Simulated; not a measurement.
# InTl2Mn2, a composed functional: a self-consistent calculation at fixed positions

Program: an electronic-structure code (development build), plane waves with its own PAW datasets. The cell is a slab in vacuum. It was generated, and needn't be a real material.

## Input

Lengths are in Å, energies in eV and positions fractional. Keys for the starting density, mixing and convergence are left out.

```yaml
crystal:
  lattice:
    - [7.256229, 0.0, 0.0]
    - [0.01204, 3.66399, 0.0]
    - [0.0, 0.0, 19.87418524]
  atoms:
    - { symbol: In, position: [0.895775, 0.947712, 0.57230951] }
    - { symbol: Tl, position: [0.492198, 0.000745, 0.5347904] }
    - { symbol: Tl, position: [0.397924, 0.01614, 0.42769049] }
    - { symbol: Mn, position: [0.191758, 0.492462, 0.5122515] }
    - { symbol: Mn, position: [0.678498, 0.490246, 0.45774685] }
kpoints:
  mp_grid: { grid: [3, 5, 1], shift: [0.5, 0.0, 0.0] }
magnetization:
  spin_polarized: false
scf:
  occupations: { method: gaussian, width: 0.2858 }
  lower_state_search: "off"
hamiltonian:
  pseudopotentials: { kind: paw }
  xc:
    exchange: { pbe: { weight: 1.0, kappa: 0.684, mu: 0.228 } }
    correlation: pbe
efield:
  axis: 3
  dipole_correction: true
  amplitude: 0.071
basis:
  ecutwfc: 420
```

## Result

- Free energy: -36296.2117 eV per cell, -7259.2423 eV per atom (its zero depends on the PAW datasets)
- Energy extrapolated to zero smearing: -36295.8798 eV per cell
- Valence electrons: 69
- k-points at the start of the run: 8
- Spin: not polarised

Electrons near each atom are the smooth valence density's integral over a sphere (radii in Å: In 1.40, Tl 1.40, Mn 1.40). The spheres may overlap, only waves up to 11 Å⁻¹ are summed, and the values aren't ionic charges.

| Atom | Electrons |
|---|---|
| In 1 | 11.30 |
| Tl 2 | 11.71 |
| Tl 3 | 11.66 |
| Mn 4 | 13.98 |
| Mn 5 | 14.07 |

Long-wave Fourier components of the smooth valence density, as its integral over the cell times exp(-iG·r), in electrons:

| h k l | d, Å | Re | Im |
|---|---|---|---|
| 0 0 1 | 19.874 | -64.6 | 0.01 |
| 0 0 2 | 9.937 | 52.7 | -0.10 |
| 1 0 0 | 7.256 | -12.5 | -0.89 |
| 1 0 1 | 6.816 | 10.2 | 8.70 |
| 1 0 -1 | 6.816 | 13.5 | -6.20 |
| 0 0 3 | 6.625 | -36.6 | 0.32 |
| 1 0 2 | 5.860 | -7.90 | -15.1 |
| 1 0 -2 | 5.860 | -12.1 | 10.5 |
| 0 0 4 | 4.968 | 20.2 | -0.65 |
| 1 0 3 | 4.892 | 6.63 | 18.6 |
| 1 0 -3 | 4.892 | 8.00 | -10.9 |
| 1 0 4 | 4.100 | -6.73 | -19.0 |
| 1 0 -4 | 4.100 | -1.89 | 7.57 |
| 0 0 5 | 3.975 | -6.50 | 1.05 |

This state isn't known to be the ground state.
